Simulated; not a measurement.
# Cl2H2Ca2, r2SCAN: a self-consistent calculation at fixed positions

Program: an electronic-structure code (development build), plane waves with its own PAW datasets. The cell is a slab in vacuum. It was generated, and needn't be a real material.

## Input

Lengths are in Å, energies in eV and positions fractional. Keys for the starting density, mixing and convergence are left out.

```yaml
crystal:
  lattice:
    - [5.298139, 0.0, 0.0]
    - [-0.16622, 7.161653, 0.0]
    - [0.0, 0.0, 14.997584]
  atoms:
    - { symbol: Cl, position: [0.071619, 0.66963, 0.138378] }
    - { symbol: Cl, position: [0.604032, 0.334514, 0.145579] }
    - { symbol: H, position: [0.312813, 0.996758, 0.049376] }
    - { symbol: H, position: [0.809664, 0.00482, 0.038879] }
    - { symbol: Ca, position: [0.110395, 0.203221, 0.137353] }
    - { symbol: Ca, position: [0.606645, 0.81271, 0.120627] }
kpoints:
  mp_grid: { grid: [4, 3, 1], shift: [0.0, 0.0, 0.0] }
magnetization:
  spin_polarized: false
scf:
  occupations: { method: fermi_dirac }
  lower_state_search: "off"
hamiltonian:
  pseudopotentials: { kind: paw }
  xc: r2scan
basis:
  ecutwfc: 500
```

## Result

- Free energy: -5848.4504 eV per cell, -974.7417 eV per atom (its zero depends on the PAW datasets)
- Energy extrapolated to zero smearing: -5848.4502 eV per cell
- Valence electrons: 36
- k-points at the start of the run: 7
- Spin: not polarised

Electrons near each atom are the smooth valence density's integral over a sphere (radii in Å: Cl 1.28, H 0.66, Ca 1.40). The spheres may overlap, only waves up to 11 Å⁻¹ are summed, and the values aren't ionic charges.

| Atom | Electrons |
|---|---|
| Cl 1 | 6.22 |
| Cl 2 | 6.22 |
| H 3 | 0.62 |
| H 4 | 0.62 |
| Ca 5 | 8.29 |
| Ca 6 | 8.35 |

Long-wave Fourier components of the smooth valence density, as the integral over the cell of the density times exp(-iG·r), in electrons:

| h k l | d, Å | Re | Im |
|---|---|---|---|
| 0 0 1 | 14.998 | 24.0 | -25.0 |
| 0 0 2 | 7.499 | -1.52 | -30.9 |
| 0 1 0 | 7.162 | 1.67 | -0.20 |
| 0 1 1 | 6.463 | 1.54 | 0.95 |
| 0 1 -1 | 6.463 | 3.18 | 0.26 |
| 1 0 0 | 5.297 | 0.48 | 0.90 |
| 0 1 2 | 5.179 | 3.21 | 1.05 |
| 0 1 -2 | 5.179 | 3.22 | 2.73 |
| 0 0 3 | 4.999 | -20.0 | -16.5 |
| 1 0 1 | 4.994 | 0.39 | 0.19 |
| 1 0 -1 | 4.994 | -0.33 | 1.42 |
| 1 0 2 | 4.326 | -0.20 | 0.17 |
| 1 0 -2 | 4.326 | -1.46 | 0.97 |
| 1 -1 0 | 4.307 | 2.69 | 2.25 |

This state isn't known to be the ground state.
